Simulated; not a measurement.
# Bi2NdCoSe4, r2SCAN: a self-consistent calculation at fixed positions

Program: an electronic-structure code (development build), plane waves with its own PAW datasets. The cell is a known structure type with other elements put in, at an estimated volume. It was generated, and needn't be a real material.

## Input

Lengths are in Å, energies in eV and positions fractional. Keys for the starting density, mixing and convergence are left out.

```yaml
crystal:
  lattice:
    - [4.181911, 0.0, 0.0]
    - [0.0, 4.181911, 0.0]
    - [0.0, 0.0, 10.150608]
  atoms:
    - { symbol: Bi, position: [0.5, 0.5, 0.7374] }
    - { symbol: Bi, position: [0.5, 0.5, 0.2626] }
    - { symbol: Nd, position: [0.0, 0.0, 0.0] }
    - { symbol: Co, position: [0.0, 0.0, 0.5] }
    - { symbol: Se, position: [0.5, 0.0, 0.852] }
    - { symbol: Se, position: [0.0, 0.5, 0.852] }
    - { symbol: Se, position: [0.5, 0.0, 0.148] }
    - { symbol: Se, position: [0.0, 0.5, 0.148] }
kpoints:
  mp_grid: { grid: [4, 4, 2], shift: [0.5, 0.5, 0.5] }
magnetization:
  spin_polarized: false
scf:
  occupations: { method: fermi_dirac }
hamiltonian:
  pseudopotentials: { kind: paw }
  xc: r2scan
basis:
  ecutwfc: 500
```

## Result

- Free energy: -59195.1542 eV per cell, -7399.3943 eV per atom (its zero depends on the PAW datasets)
- Energy extrapolated to zero smearing: -59194.8868 eV per cell
- Valence electrons: 125
- k-points at the start of the run: 16 (the crystal's symmetry wasn't imposed)
- Spin: not polarised

Electrons near each atom are the smooth valence density's integral over a sphere (radii in Å: Bi 1.40, Nd 1.40, Co 1.39, Se 1.40). The spheres may overlap, only waves up to 11 Å⁻¹ are summed, and the values aren't ionic charges.

| Atom | Electrons |
|---|---|
| Bi 1 | 13.32 |
| Bi 2 | 13.32 |
| Nd 3 | 12.44 |
| Co 4 | 15.87 |
| Se 5 | 15.90 |
| Se 6 | 15.90 |
| Se 7 | 15.90 |
| Se 8 | 15.90 |

Long-wave Fourier components of the smooth valence density, as its integral over the cell times exp(-iG·r), in electrons:

| h k l | d, Å | Re | Im |
|---|---|---|---|
| 0 0 1 | 10.151 | 31.0 | 0.00 |
| 0 0 2 | 5.075 | -13.0 | 0.00 |
| 0 1 0 | 4.182 | 2.83 | 0.00 |
| 1 0 0 | 4.182 | 2.84 | 0.00 |
| 0 1 1 | 3.867 | -3.69 | 0.00 |
| 0 1 -1 | 3.867 | -3.69 | 0.00 |
| 1 0 1 | 3.867 | -3.68 | 0.00 |
| 1 0 -1 | 3.867 | -3.68 | 0.00 |
| 0 0 3 | 3.384 | -45.7 | 0.00 |
| 0 1 2 | 3.227 | 37.0 | 0.00 |
| 0 1 -2 | 3.227 | 37.0 | 0.00 |
| 1 0 2 | 3.227 | 36.9 | 0.00 |
| 1 0 -2 | 3.227 | 36.9 | 0.00 |
| 1 1 0 | 2.957 | -8.95 | 0.00 |

This state isn't known to be the ground state.
